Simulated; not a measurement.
# PbF3, a composed functional: a self-consistent calculation at fixed positions

Program: an electronic-structure code (development build), plane waves with its own PAW datasets. The system is an isolated atom, molecule or cluster in a periodic box.

## Input

Lengths are in Å, energies in eV and positions fractional. Keys for the starting density, mixing and convergence are left out.

```yaml
crystal:
  lattice:
    - [12.478651, 0.0, 0.0]
    - [0.0, 12.478651, 0.0]
    - [0.0, 0.0, 12.478651]
  atoms:
    - { symbol: Pb, position: [0.5, 0.5, 0.5], spin: 0.25 }
    - { symbol: F, position: [0.643087921, 0.5, 0.558782924], spin: 0.25 }
    - { symbol: F, position: [0.428456039, 0.623917775, 0.558782924], spin: 0.25 }
    - { symbol: F, position: [0.428456039, 0.376082225, 0.558782924], spin: 0.25 }
kpoints:
  mp_grid: { grid: [1, 1, 1], shift: [0.0, 0.0, 0.0] }
magnetization:
  spin_polarized: true
scf:
  occupations: { method: gaussian, width: 0.1219 }
hamiltonian:
  pseudopotentials: { kind: paw }
  xc: { exchange: { slater: 0.85, pbe: 0.15 }, correlation: vwn5 }
basis:
  ecutwfc: 420
```

## Result

- Free energy: -14052.2087 eV per cell, -3513.0522 eV per atom (its zero depends on the PAW datasets)
- Energy extrapolated to zero smearing: -14052.2087 eV per cell
- Valence electrons: 35
- k-points at the start of the run: 1
- Spin: collinear
- Total spin moment of the cell: about 1.0 μB

Electrons near each atom are the smooth valence density's integral over a sphere (radii in Å: Pb 1.40, F 0.96). The spheres may overlap, only waves up to 11 Å⁻¹ are summed, and the values aren't ionic charges. The spin moments are the program's own, from other spheres that don't overlap.

| Atom | Electrons | Spin moment, μB |
|---|---|---|
| Pb 1 | 12.49 | 0.07 |
| F 2 | 6.67 | 0.16 |
| F 3 | 6.67 | 0.16 |
| F 4 | 6.67 | 0.16 |

Long-wave Fourier components of the smooth valence density, as its integral over the cell times exp(-iG·r), in electrons:

| h k l | d, Å | Re | Im |
|---|---|---|---|
| 0 0 1 | 12.479 | -32.7 | 7.74 |
| 0 1 0 | 12.479 | -30.0 | 0.00 |
| 1 0 0 | 12.479 | -30.0 | -0.62 |
| 0 1 1 | 8.824 | 28.1 | -6.13 |
| 0 1 -1 | 8.824 | 28.1 | 6.13 |
| 1 0 1 | 8.824 | 28.3 | -5.56 |
| 1 0 -1 | 8.824 | 27.8 | 6.70 |
| 1 1 0 | 8.824 | 25.5 | -1.16 |
| 1 -1 0 | 8.824 | 25.5 | -1.16 |
| 1 1 1 | 7.205 | -23.6 | 5.78 |
| 1 1 -1 | 7.205 | -24.4 | -3.66 |
| 1 -1 1 | 7.205 | -23.6 | 5.78 |
| 1 -1 -1 | 7.205 | -24.4 | -3.66 |
| 0 0 2 | 6.239 | 26.4 | -13.7 |

This state isn't known to be the ground state.
